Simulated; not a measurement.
# CH4, PBE: a self-consistent calculation at fixed positions

Program: an electronic-structure code (development build), plane waves with its own PAW datasets. The system is an isolated atom, molecule or cluster in a periodic box.

## Input

Lengths are in Å, energies in eV and positions fractional. Keys for the starting density, mixing and convergence are left out.

```yaml
crystal:
  lattice:
    - [12.543736, 0.0, 0.0]
    - [0.0, 12.127326, 0.0]
    - [0.0, 0.0, 12.43922]
  atoms:
    - { symbol: C, position: [0.486528005, 0.475275157, 0.515327492] }
    - { symbol: H, position: [0.430367271, 0.451579042, 0.566016704] }
    - { symbol: H, position: [0.491052345, 0.554855398, 0.518802222] }
    - { symbol: H, position: [0.569632729, 0.445860276, 0.534869768] }
    - { symbol: H, position: [0.477153039, 0.445144602, 0.433983296] }
kpoints:
  mp_grid: { grid: [1, 1, 1], shift: [0.0, 0.0, 0.0] }
magnetization:
  spin_polarized: false
scf:
  occupations: { method: gaussian, width: 0.0711 }
  lower_state_search: "off"
hamiltonian:
  pseudopotentials: { kind: paw }
  xc: pbe
basis:
  ecutwfc: 420
```

## Result

- Free energy: -315.0471 eV per cell, -63.0094 eV per atom (its zero depends on the PAW datasets)
- Energy extrapolated to zero smearing: -315.0471 eV per cell
- Valence electrons: 8
- k-points at the start of the run: 1
- Spin: not polarised

Electrons near each atom are the smooth valence density's integral over a sphere (radii in Å: C 1.06, H 0.66). The spheres may overlap, only waves up to 11 Å⁻¹ are summed, and the values aren't ionic charges.

| Atom | Electrons |
|---|---|
| C 1 | 4.83 |
| H 2 | 1.01 |
| H 3 | 1.05 |
| H 4 | 0.83 |
| H 5 | 0.88 |

Long-wave Fourier components of the smooth valence density, as its integral over the cell times exp(-iG·r), in electrons:

| h k l | d, Å | Re | Im |
|---|---|---|---|
| 1 0 0 | 12.544 | -7.58 | -0.52 |
| 0 0 1 | 12.439 | -7.57 | 0.70 |
| 0 1 0 | 12.127 | -7.51 | -1.22 |
| 1 0 1 | 8.833 | 7.23 | -0.16 |
| 1 0 -1 | 8.833 | 7.13 | 1.11 |
| 1 1 0 | 8.719 | 7.05 | 1.63 |
| 1 -1 0 | 8.719 | 7.18 | -0.63 |
| 0 1 1 | 8.684 | 7.19 | 0.47 |
| 0 1 -1 | 8.684 | 7.03 | 1.79 |
| 1 1 1 | 7.140 | -6.80 | -0.90 |
| 1 1 -1 | 7.140 | -6.58 | -2.10 |
| 1 -1 1 | 7.140 | -6.78 | 1.20 |
| 1 -1 -1 | 7.140 | -6.82 | -0.01 |
| 2 0 0 | 6.272 | 6.46 | 0.96 |

This state isn't known to be the ground state.
